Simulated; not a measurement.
# Na2P4In2K4, r2SCAN: a self-consistent calculation at fixed positions

Program: an electronic-structure code (development build), plane waves with its own PAW datasets. The cell is a known structure type with other elements put in, at an estimated volume. It was generated, and needn't be a real material.

## Input

Lengths are in Å, energies in eV and positions fractional. Keys for the starting density, mixing and convergence are left out.

```yaml
crystal:
  lattice:
    - [0.0, 0.0, 6.676927]
    - [6.665114, 0.0, 0.0]
    - [3.332557, 7.524573, -3.338463]
  atoms:
    - { symbol: Na, position: [0.25, 0.0, 0.0] }
    - { symbol: Na, position: [0.75, 0.0, 0.0] }
    - { symbol: P, position: [0.60102, 0.61508, 0.20204] }
    - { symbol: P, position: [0.39898, 0.38492, 0.79796] }
    - { symbol: P, position: [0.89898, 0.81712, 0.79796] }
    - { symbol: P, position: [0.10102, 0.18288, 0.20204] }
    - { symbol: In, position: [0.75, 0.5, 0.0] }
    - { symbol: In, position: [0.25, 0.5, 0.0] }
    - { symbol: K, position: [0.8239, 0.41513, 0.6478] }
    - { symbol: K, position: [0.1761, 0.58487, 0.3522] }
    - { symbol: K, position: [0.6761, 0.06293, 0.3522] }
    - { symbol: K, position: [0.3239, 0.93707, 0.6478] }
kpoints:
  mp_grid: { grid: [3, 3, 3], shift: [0.0, 0.0, 0.0] }
magnetization:
  spin_polarized: false
scf:
  occupations: { method: methfessel_paxton, width: 0.2141 }
  lower_state_search: "off"
hamiltonian:
  pseudopotentials: { kind: paw }
  xc: r2scan
basis:
  ecutwfc: 500
```

## Result

- Free energy: -23414.4427 eV per cell, -1951.2036 eV per atom (its zero depends on the PAW datasets)
- Energy extrapolated to zero smearing: -23414.4427 eV per cell
- Valence electrons: 100
- k-points at the start of the run: 8
- Spin: not polarised

Electrons near each atom are the smooth valence density's integral over a sphere (radii in Å: Na 1.40, P 1.39, In 1.40, K 1.40). The spheres may overlap, only waves up to 11 Å⁻¹ are summed, and the values aren't ionic charges.

| Atom | Electrons |
|---|---|
| Na 1 | 8.33 |
| Na 2 | 8.33 |
| P 3 | 4.39 |
| P 4 | 4.39 |
| P 5 | 4.39 |
| P 6 | 4.39 |
| In 7 | 11.45 |
| In 8 | 11.45 |
| K 9 | 7.83 |
| K 10 | 7.83 |
| K 11 | 7.83 |
| K 12 | 7.83 |

Long-wave Fourier components of the smooth valence density, as its integral over the cell times exp(-iG·r), in electrons:

| h k l | d, Å | Re | Im |
|---|---|---|---|
| 0 0 1 | 7.525 | 26.5 | 0.00 |
| 0 1 0 | 6.094 | -7.83 | 0.00 |
| 0 1 1 | 6.094 | -7.83 | 0.00 |
| 0 1 2 | 4.008 | -4.36 | 0.00 |
| 0 1 -1 | 4.008 | -4.36 | 0.00 |
| 1 -1 0 | 3.997 | -8.57 | 0.00 |
| 1 1 1 | 3.997 | 8.57 | 0.00 |
| 1 1 -1 | 3.997 | -8.57 | 0.00 |
| 1 -1 -2 | 3.997 | 8.57 | 0.00 |
| 0 0 2 | 3.762 | 16.3 | 0.00 |
| 2 0 -1 | 3.338 | 1.03 | 0.00 |
| 0 2 1 | 3.333 | 0.34 | 0.00 |
| 2 0 0 | 3.052 | -38.9 | 0.00 |
| 2 0 -2 | 3.052 | -38.9 | 0.00 |

This state isn't known to be the ground state.
